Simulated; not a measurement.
# Zn2CaSbSn, a composed functional: a self-consistent calculation at fixed positions

Program: an electronic-structure code (development build), plane waves with its own PAW datasets. The cell is a crystal's, with a point defect. It was generated, and needn't be a real material.

## Input

Lengths are in Å, energies in eV and positions fractional. Keys for the starting density, mixing and convergence are left out.

```yaml
crystal:
  lattice:
    - [4.549053, 0.003936, -0.000603]
    - [-2.271118, 3.858857, 0.009287]
    - [-0.001014, 0.017438, 7.487715]
  atoms:
    - { symbol: Zn, position: [0.312614, 0.65931, 0.633098] }
    - { symbol: Zn, position: [0.664993, 0.31867, 0.37076] }
    - { symbol: Ca, position: [0.004788, 0.020121, 0.00312] }
    - { symbol: Sb, position: [0.289412, 0.641276, 0.275664] }
    - { symbol: Sn, position: [0.672293, 0.334497, 0.741581] }
kpoints:
  mp_grid: { grid: [5, 5, 3], shift: [0.5, 0.5, 0.5] }
magnetization:
  spin_polarized: false
scf:
  occupations: { method: cold, width: 0.0181 }
  lower_state_search: "off"
hamiltonian:
  pseudopotentials: { kind: paw }
  xc: { exchange: r2scan, correlation: pbesol }
basis:
  ecutwfc: 500
```

## Result

- Free energy: -21044.1305 eV per cell, -4208.8261 eV per atom (its zero depends on the PAW datasets)
- Energy extrapolated to zero smearing: -21044.1305 eV per cell
- Valence electrons: 63
- k-points at the start of the run: 38
- Spin: not polarised

Electrons near each atom are the smooth valence density's integral over a sphere (radii in Å: Zn 1.40, Ca 1.40, Sb 1.40, Sn 1.40). The spheres may overlap, only waves up to 11 Å⁻¹ are summed, and the values aren't ionic charges.

| Atom | Electrons |
|---|---|
| Zn 1 | 11.20 |
| Zn 2 | 11.19 |
| Ca 3 | 8.36 |
| Sb 4 | 13.28 |
| Sn 5 | 12.36 |

Long-wave Fourier components of the smooth valence density, as its integral over the cell times exp(-iG·r), in electrons:

| h k l | d, Å | Re | Im |
|---|---|---|---|
| 0 0 1 | 7.488 | -9.27 | -0.73 |
| 1 0 0 | 3.922 | -9.16 | -2.49 |
| 1 -1 0 | 3.916 | -15.9 | 0.80 |
| 0 1 0 | 3.861 | -14.3 | -1.72 |
| 0 0 2 | 3.744 | -14.5 | 2.07 |
| 1 0 1 | 3.478 | 6.48 | -0.07 |
| 1 -1 -1 | 3.474 | 9.55 | -0.99 |
| 1 0 -1 | 3.471 | 18.1 | 2.41 |
| 1 -1 1 | 3.467 | 19.1 | 0.73 |
| 0 1 1 | 3.438 | 17.0 | -0.49 |
| 0 1 -1 | 3.425 | 9.32 | -1.63 |
| 1 0 2 | 2.711 | -0.03 | -0.25 |
| 1 -1 -2 | 2.710 | 3.96 | 1.60 |
| 1 0 -2 | 2.705 | 21.9 | 2.72 |

This state isn't known to be the ground state.
